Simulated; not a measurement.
# Sn6O8, a composed functional: a self-consistent calculation at fixed positions

Program: an electronic-structure code (development build), plane waves with its own PAW datasets. The cell is disordered. It was generated, and needn't be a real material.

## Input

Lengths are in Å, energies in eV and positions fractional. Keys for the starting density, mixing and convergence are left out.

```yaml
crystal:
  lattice:
    - [6.592521, 0.257878, -0.266486]
    - [0.367099, 5.572671, -1.131769]
    - [-0.046439, 0.617866, 6.158647]
  atoms:
    - { symbol: Sn, position: [0.015498, 0.423895, 0.634598] }
    - { symbol: Sn, position: [0.349532, 0.52735, 0.982133] }
    - { symbol: Sn, position: [0.479843, 0.024402, 0.112456] }
    - { symbol: Sn, position: [0.659266, 0.800008, 0.545412] }
    - { symbol: Sn, position: [0.921595, 0.399161, 0.113674] }
    - { symbol: Sn, position: [0.095095, 0.85859, 0.313546] }
    - { symbol: O, position: [0.647225, 0.419851, 0.732442] }
    - { symbol: O, position: [0.360281, 0.564042, 0.577602] }
    - { symbol: O, position: [0.827042, 0.815948, 0.006493] }
    - { symbol: O, position: [0.259619, 0.355474, 0.323359] }
    - { symbol: O, position: [0.498334, 0.221372, 0.502651] }
    - { symbol: O, position: [0.745729, 0.108379, 0.851604] }
    - { symbol: O, position: [0.773036, 0.144511, 0.367627] }
    - { symbol: O, position: [0.281167, 0.063714, 0.636092] }
kpoints:
  mp_grid: { grid: [3, 3, 3], shift: [0.5, 0.0, 0.5] }
magnetization:
  spin_polarized: false
scf:
  occupations: { method: cold, width: 0.1873 }
  lower_state_search: "off"
hamiltonian:
  pseudopotentials: { kind: paw }
  xc: { exchange: { b88: 0.26, rpw86: 0.74 }, correlation: lyp }
basis:
  ecutwfc: 420
```

## Result

- Free energy: -40933.6761 eV per cell, -2923.8340 eV per atom (its zero depends on the PAW datasets)
- Energy extrapolated to zero smearing: -40933.6766 eV per cell
- Valence electrons: 132
- k-points at the start of the run: 14
- Spin: not polarised

Electrons near each atom are the smooth valence density's integral over a sphere (radii in Å: Sn 1.40, O 0.95). The spheres may overlap, only waves up to 11 Å⁻¹ are summed, and the values aren't ionic charges.

| Atom | Electrons |
|---|---|
| Sn 1 | 12.05 |
| Sn 2 | 12.10 |
| Sn 3 | 12.04 |
| Sn 4 | 11.97 |
| Sn 5 | 12.06 |
| Sn 6 | 12.05 |
| O 7 | 5.39 |
| O 8 | 5.41 |
| O 9 | 5.44 |
| O 10 | 5.46 |
| O 11 | 5.28 |
| O 12 | 5.37 |
| O 13 | 5.47 |
| O 14 | 5.38 |

Long-wave Fourier components of the smooth valence density, as its integral over the cell times exp(-iG·r), in electrons:

| h k l | d, Å | Re | Im |
|---|---|---|---|
| 1 0 0 | 6.559 | -3.64 | 1.74 |
| 0 0 1 | 6.155 | -6.21 | -5.16 |
| 0 1 0 | 5.637 | -5.98 | -7.16 |
| 1 0 -1 | 4.564 | 6.36 | 9.84 |
| 1 1 0 | 4.520 | -11.3 | 10.0 |
| 1 0 1 | 4.416 | -7.66 | -5.77 |
| 0 1 -1 | 4.372 | -5.99 | 12.7 |
| 1 -1 0 | 4.066 | -11.5 | 10.7 |
| 0 1 1 | 3.971 | -1.33 | -13.9 |
| 1 1 -1 | 3.831 | -2.15 | 4.16 |
| 1 1 1 | 3.481 | 8.35 | 2.40 |
| 1 -1 1 | 3.472 | -15.1 | 8.60 |
| 1 -1 -1 | 3.318 | -0.58 | -2.24 |
| 2 0 0 | 3.280 | 0.07 | 7.69 |

This state isn't known to be the ground state.
